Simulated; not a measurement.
# Y2As2O8, a composed functional: a self-consistent calculation at fixed positions

Program: an electronic-structure code (development build), plane waves with its own PAW datasets. The cell is strained, with displaced atoms. It was generated, and needn't be a real material.

## Input

Lengths are in Å, energies in eV and positions fractional. Keys for the starting density, mixing and convergence are left out.

```yaml
crystal:
  lattice:
    - [-3.515457, 3.510847, 3.18171]
    - [3.563065, -3.452987, 3.170443]
    - [3.438259, 3.375789, -3.118119]
  atoms:
    - { symbol: "Y", position: [0.03749, 0.003776, 0.000634] }
    - { symbol: "Y", position: [0.710691, 0.216294, 0.501411] }
    - { symbol: As, position: [0.453737, 0.446608, 0.97677] }
    - { symbol: As, position: [0.264966, 0.78816, 0.523159] }
    - { symbol: O, position: [0.483844, 0.275442, 0.165007] }
    - { symbol: O, position: [0.045934, 0.381488, 0.332067] }
    - { symbol: O, position: [0.079999, 0.307766, 0.775998] }
    - { symbol: O, position: [0.037852, 0.659115, 0.669649] }
    - { symbol: O, position: [0.237414, 0.915598, 0.287527] }
    - { symbol: O, position: [0.676101, 0.48646, 0.78738] }
    - { symbol: O, position: [0.598798, 0.957698, 0.679326] }
    - { symbol: O, position: [0.677895, 0.884077, 0.158742] }
kpoints:
  mp_grid: { grid: [4, 4, 4], shift: [0.0, 0.5, 0.5] }
magnetization:
  spin_polarized: false
scf:
  occupations: { method: methfessel_paxton, width: 0.0118 }
  lower_state_search: "off"
hamiltonian:
  pseudopotentials: { kind: paw }
  xc: { exchange: { rpw86: 0.44, slater: 0.56 }, correlation: pbe }
basis:
  ecutwfc: 420
```

## Result

- Free energy: -21645.2244 eV per cell, -1803.7687 eV per atom (its zero depends on the PAW datasets)
- Energy extrapolated to zero smearing: -21645.2244 eV per cell
- Valence electrons: 100
- k-points at the start of the run: 32
- Spin: not polarised

Electrons near each atom are the smooth valence density's integral over a sphere (radii in Å: Y 1.40, As 1.40, O 0.95). The spheres may overlap, only waves up to 11 Å⁻¹ are summed, and the values aren't ionic charges.

| Atom | Electrons |
|---|---|
| Y 1 | 9.12 |
| Y 2 | 9.67 |
| As 3 | 15.16 |
| As 4 | 16.31 |
| O 5 | 5.81 |
| O 6 | 5.58 |
| O 7 | 5.70 |
| O 8 | 5.69 |
| O 9 | 5.83 |
| O 10 | 5.63 |
| O 11 | 5.95 |
| O 12 | 5.51 |

Long-wave Fourier components of the smooth valence density, as the integral over the cell of the density times exp(-iG·r), in electrons:

| h k l | d, Å | Re | Im |
|---|---|---|---|
| 1 -1 0 | 4.964 | -7.08 | -3.59 |
| 0 0 1 | 4.854 | -1.10 | 4.54 |
| 0 1 0 | 4.739 | -0.51 | -2.15 |
| 1 0 0 | 4.712 | -6.05 | -8.32 |
| 1 0 -1 | 4.668 | -3.48 | 0.99 |
| 0 1 -1 | 4.625 | -4.84 | -1.52 |
| 1 -1 -1 | 3.500 | 41.0 | 0.25 |
| 1 -1 1 | 3.442 | 38.1 | -2.59 |
| 1 1 -1 | 3.175 | -0.17 | 5.34 |
| 1 -2 0 | 2.827 | -13.3 | 15.2 |
| 2 -1 -1 | 2.815 | -10.6 | -16.1 |
| 2 -1 0 | 2.809 | -12.5 | 9.31 |
| 0 1 1 | 2.804 | -9.35 | -17.8 |
| 1 -2 1 | 2.787 | -8.53 | -11.0 |

This state isn't known to be the ground state.
